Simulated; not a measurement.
# Cl8Pd4, PBEsol: a self-consistent calculation at fixed positions

Program: an electronic-structure code (development build), plane waves with its own PAW datasets. The cell is a crystal's, with a point defect. It was generated, and needn't be a real material.

## Input

Lengths are in Å, energies in eV and positions fractional. Keys for the starting density, mixing and convergence are left out.

```yaml
crystal:
  lattice:
    - [7.090881, -0.006446, -0.012271]
    - [0.186489, 6.90664, -0.032377]
    - [-2.042364, -0.490163, 6.390028]
  atoms:
    - { symbol: Cl, position: [0.333158, 0.21285, 0.165441] }
    - { symbol: Pd, position: [0.681278, 0.77001, 0.814876] }
    - { symbol: Pd, position: [0.065117, 0.237615, 0.368392] }
    - { symbol: Cl, position: [0.871632, 0.766058, 0.619895] }
    - { symbol: Cl, position: [0.842609, 0.272871, 0.093228] }
    - { symbol: Cl, position: [0.189696, 0.73063, 0.9236] }
    - { symbol: Cl, position: [0.373154, 0.196403, 0.668308] }
    - { symbol: Cl, position: [0.610124, 0.78748, 0.340974] }
    - { symbol: Cl, position: [0.87692, 0.286318, 0.540742] }
    - { symbol: Cl, position: [0.0966, 0.743371, 0.405711] }
    - { symbol: Pd, position: [0.453294, 0.526222, 0.286466] }
    - { symbol: Pd, position: [0.559993, 0.488825, 0.738704] }
kpoints:
  mp_grid: { grid: [3, 3, 3], shift: [0.0, 0.5, 0.5] }
magnetization:
  spin_polarized: false
scf:
  occupations: { method: fermi_dirac }
  lower_state_search: "off"
hamiltonian:
  pseudopotentials: { kind: paw }
  xc: pbesol
basis:
  ecutwfc: 420
```

## Result

- Free energy: -36108.4418 eV per cell, -3009.0368 eV per atom (its zero depends on the PAW datasets)
- Energy extrapolated to zero smearing: -36108.2444 eV per cell
- Valence electrons: 128
- k-points at the start of the run: 14
- Spin: not polarised

Electrons near each atom are the smooth valence density's integral over a sphere (radii in Å: Cl 1.28, Pd 1.40). The spheres may overlap, only waves up to 11 Å⁻¹ are summed, and the values aren't ionic charges.

| Atom | Electrons |
|---|---|
| Cl 1 | 6.14 |
| Pd 2 | 17.55 |
| Pd 3 | 17.68 |
| Cl 4 | 6.28 |
| Cl 5 | 6.33 |
| Cl 6 | 6.01 |
| Cl 7 | 6.15 |
| Cl 8 | 6.35 |
| Cl 9 | 6.39 |
| Cl 10 | 6.04 |
| Pd 11 | 17.26 |
| Pd 12 | 17.39 |

Long-wave Fourier components of the smooth valence density, as its integral over the cell times exp(-iG·r), in electrons:

| h k l | d, Å | Re | Im |
|---|---|---|---|
| 0 1 0 | 6.884 | -26.9 | 1.78 |
| 1 0 0 | 6.753 | -15.3 | 8.15 |
| 0 0 1 | 6.384 | -17.2 | 0.02 |
| 1 0 -1 | 5.559 | 14.7 | 16.6 |
| 0 1 -1 | 4.883 | 24.8 | 9.54 |
| 1 -1 0 | 4.821 | 41.2 | 13.6 |
| 1 1 0 | 4.821 | 6.78 | -17.6 |
| 0 1 1 | 4.502 | -17.8 | 9.42 |
| 1 1 -1 | 4.483 | 5.04 | 15.0 |
| 1 -1 -1 | 4.183 | -27.7 | -12.1 |
| 1 0 1 | 4.063 | -32.6 | -9.12 |
| 1 -1 1 | 3.581 | 10.7 | 1.91 |
| 2 0 -1 | 3.450 | -30.1 | 15.9 |
| 0 2 0 | 3.442 | -30.1 | -1.50 |

This state isn't known to be the ground state.
